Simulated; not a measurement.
# GdNiSn3, HSE06: a self-consistent calculation at fixed positions

Program: an electronic-structure code (development build), plane waves with its own PAW datasets. The cell is a known structure type with other elements put in, at an estimated volume. It was generated, and needn't be a real material.

## Input

Lengths are in Å, energies in eV and positions fractional. Keys for the starting density, mixing and convergence are left out.

```yaml
crystal:
  lattice:
    - [0.0, 4.478338, 0.0]
    - [4.478338, 0.0, 0.0]
    - [2.239169, 2.239169, -5.725781]
  atoms:
    - { symbol: Gd, position: [0.11609, 0.11609, 0.76782], spin: 7.0 }
    - { symbol: Ni, position: [0.5141, 0.5141, 0.9718], spin: 2.0 }
    - { symbol: Sn, position: [0.86627, 0.36627, 0.26746] }
    - { symbol: Sn, position: [0.36627, 0.86627, 0.26746] }
    - { symbol: Sn, position: [0.7359, 0.7359, 0.5282] }
kpoints:
  mp_grid: { grid: [3, 3, 2], shift: [0, 0, 0] }
magnetization:
  spin_polarized: true
scf:
  occupations: { method: fermi_dirac }
hamiltonian:
  pseudopotentials: { kind: paw }
  xc: hse06
basis:
  ecutwfc: 420
```

## Result

The hybrid ran on the mesh above. Its free energy and density were then corrected to a 4×4×3 mesh, by adding the change that a PBE run showed between the two meshes.

- Free energy: -33257.9192 eV per cell, -6651.5838 eV per atom (its zero depends on the PAW datasets)
- Valence electrons: 78
- k-points at the start of the run: 8
- Spin: collinear
- Total spin moment of the cell: about 7.5 μB

Electrons near each atom are the smooth valence density's integral over a sphere (radii in Å: Gd 1.40, Ni 1.38, Sn 1.40). The spheres may overlap, only waves up to 11 Å⁻¹ are summed, and the values aren't ionic charges. The spin moments are the program's own, from other spheres that don't overlap.

| Atom | Electrons | Spin moment, μB |
|---|---|---|
| Gd 1 | 15.48 | 7.23 |
| Ni 2 | 17.56 | 0.08 |
| Sn 3 | 12.38 | -0.01 |
| Sn 4 | 12.38 | -0.01 |
| Sn 5 | 12.61 | 0.00 |

Long-wave Fourier components of the smooth valence density, as its integral over the cell times exp(-iG·r), in electrons:

| h k l | d, Å | Re | Im |
|---|---|---|---|
| 0 0 1 | 5.726 | 3.92 | -3.51 |
| 0 1 0 | 4.171 | -6.77 | 3.01 |
| 0 1 1 | 4.171 | -6.78 | -3.01 |
| 1 0 0 | 4.171 | -6.77 | 3.01 |
| 1 0 1 | 4.171 | -6.78 | -3.01 |
| 1 1 1 | 3.167 | 16.2 | 0.00 |
| 1 -1 0 | 3.167 | 16.2 | 0.00 |
| 0 1 2 | 2.905 | -16.7 | 12.3 |
| 0 1 -1 | 2.905 | -16.7 | -12.3 |
| 1 0 2 | 2.905 | -16.7 | 12.3 |
| 1 0 -1 | 2.905 | -16.7 | -12.3 |
| 0 0 2 | 2.863 | -4.99 | 7.66 |
| 1 1 0 | 2.771 | 8.19 | -28.2 |
| 1 1 2 | 2.771 | 8.18 | 28.2 |

This state isn't known to be the ground state.
